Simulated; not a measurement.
# H10Hf6, r2SCAN: a self-consistent calculation at fixed positions

Program: an electronic-structure code (development build), plane waves with its own PAW datasets. The cell is a known structure type with other elements put in, at an estimated volume, with no exact symmetry. It was generated, and needn't be a real material.

## Input

Lengths are in Å, energies in eV and positions fractional. Keys for the starting density, mixing and convergence are left out.

```yaml
crystal:
  lattice:
    - [5.01235441, -0.03399335, -0.05052341]
    - [-0.06536646, 9.81112022, 0.12732801]
    - [-0.03848107, 0.05043268, 3.84726501]
  atoms:
    - { symbol: H, position: [0.30451, 0.379998, 0.507976] }
    - { symbol: H, position: [0.698059, 0.614243, 0.500631] }
    - { symbol: H, position: [0.800226, 0.114243, 0.500909] }
    - { symbol: H, position: [0.190741, 0.883259, 0.508059] }
    - { symbol: Hf, position: [0.003126, 0.998692, 0.006093] }
    - { symbol: Hf, position: [0.506855, 0.497422, 0.002309] }
    - { symbol: Hf, position: [0.355834, 0.132152, 0.508094] }
    - { symbol: Hf, position: [0.643873, 0.873419, 0.492652] }
    - { symbol: Hf, position: [0.851536, 0.369288, 0.508384] }
    - { symbol: Hf, position: [0.148705, 0.62951, 0.506651] }
    - { symbol: H, position: [0.00158, 0.499978, 0.993715] }
    - { symbol: H, position: [0.49968, 0.999011, 0.99875] }
    - { symbol: H, position: [0.117516, 0.230807, 0.001194] }
    - { symbol: H, position: [0.882106, 0.773218, 0.010139] }
    - { symbol: H, position: [0.621273, 0.270233, 0.996515] }
    - { symbol: H, position: [0.383011, 0.728519, 0.007287] }
kpoints:
  mp_grid: { grid: [4, 2, 5], shift: [0.5, 0.5, 0.5] }
magnetization:
  spin_polarized: false
scf:
  occupations: { method: fermi_dirac, width: 0.0202 }
  lower_state_search: "off"
hamiltonian:
  pseudopotentials: { kind: paw }
  xc: r2scan
basis:
  ecutwfc: 500
```

## Result

- Free energy: -94554.0918 eV per cell, -5909.6307 eV per atom (its zero depends on the PAW datasets)
- Energy extrapolated to zero smearing: -94554.0862 eV per cell
- Valence electrons: 166
- k-points at the start of the run: 20
- Spin: not polarised

Electrons near each atom are the smooth valence density's integral over a sphere (radii in Å: H 0.66, Hf 1.40). The spheres may overlap, only waves up to 11 Å⁻¹ are summed, and the values aren't ionic charges.

| Atom | Electrons |
|---|---|
| H 1 | 0.60 |
| H 2 | 0.60 |
| H 3 | 0.60 |
| H 4 | 0.60 |
| Hf 5 | 24.04 |
| Hf 6 | 24.03 |
| Hf 7 | 23.91 |
| Hf 8 | 23.91 |
| Hf 9 | 23.93 |
| Hf 10 | 23.89 |
| H 11 | 0.60 |
| H 12 | 0.60 |
| H 13 | 0.59 |
| H 14 | 0.59 |
| H 15 | 0.59 |
| H 16 | 0.58 |

Long-wave Fourier components of the smooth valence density, as its integral over the cell times exp(-iG·r), in electrons:

| h k l | d, Å | Re | Im |
|---|---|---|---|
| 0 1 0 | 9.808 | 0.19 | -0.94 |
| 1 0 0 | 5.011 | -0.97 | 0.51 |
| 0 2 0 | 4.904 | 37.6 | 1.20 |
| 1 -1 0 | 4.486 | 6.05 | -1.56 |
| 1 1 0 | 4.439 | 7.36 | -0.05 |
| 0 0 1 | 3.846 | -38.4 | 0.98 |
| 0 1 1 | 3.612 | 1.49 | -1.29 |
| 0 1 -1 | 3.549 | -1.75 | 2.14 |
| 1 -2 0 | 3.528 | 58.6 | 1.62 |
| 1 2 0 | 3.482 | -58.5 | 1.02 |
| 0 3 0 | 3.269 | 0.40 | 1.42 |
| 1 0 -1 | 3.080 | -0.45 | -0.07 |
| 0 2 1 | 3.065 | 39.1 | -0.15 |
| 1 0 1 | 3.022 | 2.06 | 0.95 |

This state isn't known to be the ground state.
